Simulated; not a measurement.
# C2Bi4, RPBE with spin-orbit coupling: a self-consistent calculation at fixed positions

Program: an electronic-structure code (development build), plane waves with its own PAW datasets. The cell is a known structure type with other elements put in, at an estimated volume. It was generated, and needn't be a real material.

## Input

Lengths are in Å, energies in eV and positions fractional. Keys for the starting density, mixing and convergence are left out.

```yaml
crystal:
  lattice:
    - [0.0, 5.656806, 0.0]
    - [6.976395, -2.828403, 0.0]
    - [3.020645, 0.0, -6.44838]
  atoms:
    - { symbol: C, position: [0.818, 0.636, 0.631] }
    - { symbol: C, position: [0.182, 0.364, 0.369] }
    - { symbol: Bi, position: [0.145, 0.29, 0.895] }
    - { symbol: Bi, position: [0.855, 0.71, 0.105] }
    - { symbol: Bi, position: [0.524, 0.048, 0.743] }
    - { symbol: Bi, position: [0.476, 0.952, 0.257] }
kpoints:
  mp_grid: { grid: [4, 3, 3], shift: [0.5, 0.5, 0.0] }
magnetization:
  noncollinear: true
  spin_orbit: true
scf:
  occupations: { method: fermi_dirac }
hamiltonian:
  pseudopotentials: { kind: paw_fr }
  xc: rpbe
basis:
  ecutwfc: 420
```

## Result

- Free energy: -50305.2176 eV per cell, -8384.2029 eV per atom (its zero depends on the PAW datasets)
- Energy extrapolated to zero smearing: -50305.0740 eV per cell
- Valence electrons: 68
- k-points at the start of the run: 18
- Spin: spinor wavefunctions, with every site's spin moment under 0.01 μB

Electrons near each atom are the smooth valence density's integral over a sphere (radii in Å: C 1.06, Bi 1.40). The spheres may overlap, only waves up to 11 Å⁻¹ are summed, and the values aren't ionic charges.

| Atom | Electrons |
|---|---|
| C 1 | 2.91 |
| C 2 | 2.91 |
| Bi 3 | 12.64 |
| Bi 4 | 12.64 |
| Bi 5 | 12.67 |
| Bi 6 | 12.67 |

Long-wave Fourier components of the smooth valence density, as its integral over the cell times exp(-iG·r), in electrons:

| h k l | d, Å | Re | Im |
|---|---|---|---|
| 0 0 1 | 6.448 | 14.1 | 0.00 |
| 0 1 0 | 6.318 | 13.2 | 0.00 |
| 0 1 1 | 5.947 | 15.4 | 0.00 |
| 1 0 0 | 5.163 | -6.00 | 0.00 |
| 1 -1 0 | 5.163 | -6.00 | 0.00 |
| 1 0 1 | 4.422 | 12.7 | 0.00 |
| 1 -1 -1 | 4.422 | 12.7 | 0.00 |
| 0 1 -1 | 3.781 | -16.4 | 0.00 |
| 1 0 -1 | 3.727 | 5.79 | 0.00 |
| 1 -1 1 | 3.727 | 5.79 | 0.00 |
| 0 1 2 | 3.544 | 2.28 | 0.00 |
| 1 1 1 | 3.526 | -11.7 | 0.00 |
| 1 -2 -1 | 3.526 | -11.7 | 0.00 |
| 0 2 1 | 3.479 | -4.10 | 0.00 |

This state isn't known to be the ground state.
